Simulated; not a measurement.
# CsKNd2S4, PBE: a self-consistent calculation at fixed positions

Program: an electronic-structure code (development build), plane waves with its own PAW datasets. The cell is a crystal's, with a point defect. It was generated, and needn't be a real material.

## Input

Lengths are in Å, energies in eV and positions fractional. Keys for the starting density, mixing and convergence are left out.

```yaml
crystal:
  lattice:
    - [6.412879, 3.684781, 0.000468]
    - [-2.118051, 3.650875, -0.005908]
    - [-2.122248, 1.202572, 7.561594]
  atoms:
    - { symbol: Cs, position: [0.012802, 0.028678, 0.975964] }
    - { symbol: K, position: [0.534551, 0.53174, 0.981466] }
    - { symbol: Nd, position: [0.244027, 0.183749, 0.520475] }
    - { symbol: Nd, position: [0.769254, 0.75126, 0.48544] }
    - { symbol: S, position: [0.132522, 0.609301, 0.690875] }
    - { symbol: S, position: [0.61304, 0.14926, 0.684644] }
    - { symbol: S, position: [0.409045, 0.816366, 0.286604] }
    - { symbol: S, position: [0.878954, 0.30452, 0.304962] }
kpoints:
  mp_grid: { grid: [3, 5, 3], shift: [0.0, 0.0, 0.0] }
magnetization:
  spin_polarized: false
scf:
  occupations: { method: fermi_dirac }
  lower_state_search: "off"
hamiltonian:
  pseudopotentials: { kind: paw }
  xc: pbe
basis:
  ecutwfc: 420
```

## Result

- Free energy: -25489.2350 eV per cell, -3186.1544 eV per atom (its zero depends on the PAW datasets)
- Energy extrapolated to zero smearing: -25488.5950 eV per cell
- Valence electrons: 70
- k-points at the start of the run: 23
- Spin: not polarised

Electrons near each atom are the smooth valence density's integral over a sphere (radii in Å: Cs 1.40, K 1.40, Nd 1.40, S 1.32). The spheres may overlap, only waves up to 11 Å⁻¹ are summed, and the values aren't ionic charges.

| Atom | Electrons |
|---|---|
| Cs 1 | 6.73 |
| K 2 | 7.83 |
| Nd 3 | 11.49 |
| Nd 4 | 11.51 |
| S 5 | 5.45 |
| S 6 | 5.32 |
| S 7 | 5.25 |
| S 8 | 5.40 |

Long-wave Fourier components of the smooth valence density, as its integral over the cell times exp(-iG·r), in electrons:

| h k l | d, Å | Re | Im |
|---|---|---|---|
| 0 0 1 | 7.565 | -16.1 | 2.04 |
| 1 0 0 | 7.300 | 0.24 | 1.36 |
| 1 0 -1 | 5.734 | -5.77 | 0.14 |
| 1 0 1 | 4.876 | 0.40 | 0.91 |
| 0 1 0 | 4.068 | 1.80 | 0.34 |
| 0 1 1 | 4.063 | -2.36 | -0.17 |
| 0 0 2 | 3.782 | 14.8 | 0.83 |
| 2 0 0 | 3.650 | -4.43 | -2.13 |
| 1 -1 -1 | 3.624 | -4.84 | 2.34 |
| 1 1 0 | 3.614 | -3.58 | -5.52 |
| 1 0 -2 | 3.603 | 4.95 | 0.52 |
| 2 0 -1 | 3.516 | 10.6 | -3.09 |
| 1 -1 0 | 3.497 | 12.0 | -0.30 |
| 1 1 1 | 3.480 | 11.3 | -2.42 |

This state isn't known to be the ground state.
